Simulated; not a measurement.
# Fe2As2Mn2, PBE with spin-orbit coupling: a self-consistent calculation at fixed positions

Program: an electronic-structure code (development build), plane waves with its own PAW datasets. The cell matches entry 1526827 of the Crystallography Open Database, at 1.034 times its volume per atom.

## Input

Lengths are in Å, energies in eV and positions fractional. Keys for the starting density, mixing and convergence are left out.

```yaml
crystal:
  lattice:
    - [3.785186, 0.0, 0.0]
    - [0.0, 3.785186, 0.0]
    - [0.0, 0.0, 6.062426]
  atoms:
    - { symbol: Fe, position: [0.0, 0.0, 0.0], spin: 4, spin_axis: [0.78793, -0.1162, 0.6047] }
    - { symbol: Fe, position: [0.5, 0.5, 0.0], spin: 4, spin_axis: [0.78793, -0.1162, 0.6047] }
    - { symbol: As, position: [0.0, 0.5, 0.746] }
    - { symbol: As, position: [0.5, 0.0, 0.254] }
    - { symbol: Mn, position: [0.0, 0.5, 0.3293], spin: 4.5, spin_axis: [0.78793, -0.1162, 0.6047] }
    - { symbol: Mn, position: [0.5, 0.0, 0.6707], spin: 4.5, spin_axis: [0.78793, -0.1162, 0.6047] }
kpoints:
  mp_grid: { grid: [5, 5, 3], shift: [0.5, 0.5, 0.0] }
magnetization:
  noncollinear: true
  spin_orbit: true
scf:
  occupations: { method: fermi_dirac }
hamiltonian:
  pseudopotentials: { kind: paw_fr }
  xc: pbe
basis:
  ecutwfc: 420
```

## Result

- Free energy: -26472.6493 eV per cell, -4412.1082 eV per atom (its zero depends on the PAW datasets)
- Energy extrapolated to zero smearing: -26472.5656 eV per cell
- Valence electrons: 92
- k-points at the start of the run: 38
- Spin: spinor wavefunctions
- Total spin moment of the cell: about (4.2, -0.6, -0.1) μB

Electrons near each atom are the smooth valence density's integral over a sphere (radii in Å: Fe 1.40, As 1.40, Mn 1.40). The spheres may overlap, only waves up to 11 Å⁻¹ are summed, and the values aren't ionic charges. The spin moments are the program's own, under a smooth weight round each atom that overlaps its neighbours', so an atom can show some of a neighbour's spin and they needn't add up to the total.

| Atom | Electrons | Spin moment (x, y, z), μB |
|---|---|---|
| Fe 1 | 16.02 | -1.37, 0.20, 0.04 |
| Fe 2 | 16.02 | -1.37, 0.20, 0.04 |
| As 3 | 14.44 | 0.00, 0.00, 0.00 |
| As 4 | 14.44 | 0.00, 0.00, 0.00 |
| Mn 5 | 14.25 | 3.27, -0.48, -0.09 |
| Mn 6 | 14.25 | 3.27, -0.48, -0.09 |

Long-wave Fourier components of the smooth valence density, as its integral over the cell times exp(-iG·r), in electrons:

| h k l | d, Å | Re | Im |
|---|---|---|---|
| 0 0 1 | 6.062 | 15.6 | 0.00 |
| 0 1 1 | 3.211 | 0.00 | -2.01 |
| 0 1 -1 | 3.211 | 0.00 | 2.01 |
| 1 0 1 | 3.211 | 0.00 | 2.01 |
| 1 0 -1 | 3.211 | 0.00 | -2.01 |
| 0 0 2 | 3.031 | -8.49 | 0.00 |
| 1 1 0 | 2.676 | -16.4 | 0.00 |
| 1 -1 0 | 2.676 | -16.4 | 0.00 |
| 1 1 1 | 2.449 | 29.0 | 0.00 |
| 1 1 -1 | 2.449 | 29.0 | 0.00 |
| 1 -1 1 | 2.449 | 29.0 | 0.00 |
| 1 -1 -1 | 2.449 | 29.0 | 0.00 |
| 0 1 2 | 2.366 | 0.00 | -13.8 |
| 0 1 -2 | 2.366 | 0.00 | 13.8 |

This state isn't known to be the ground state.
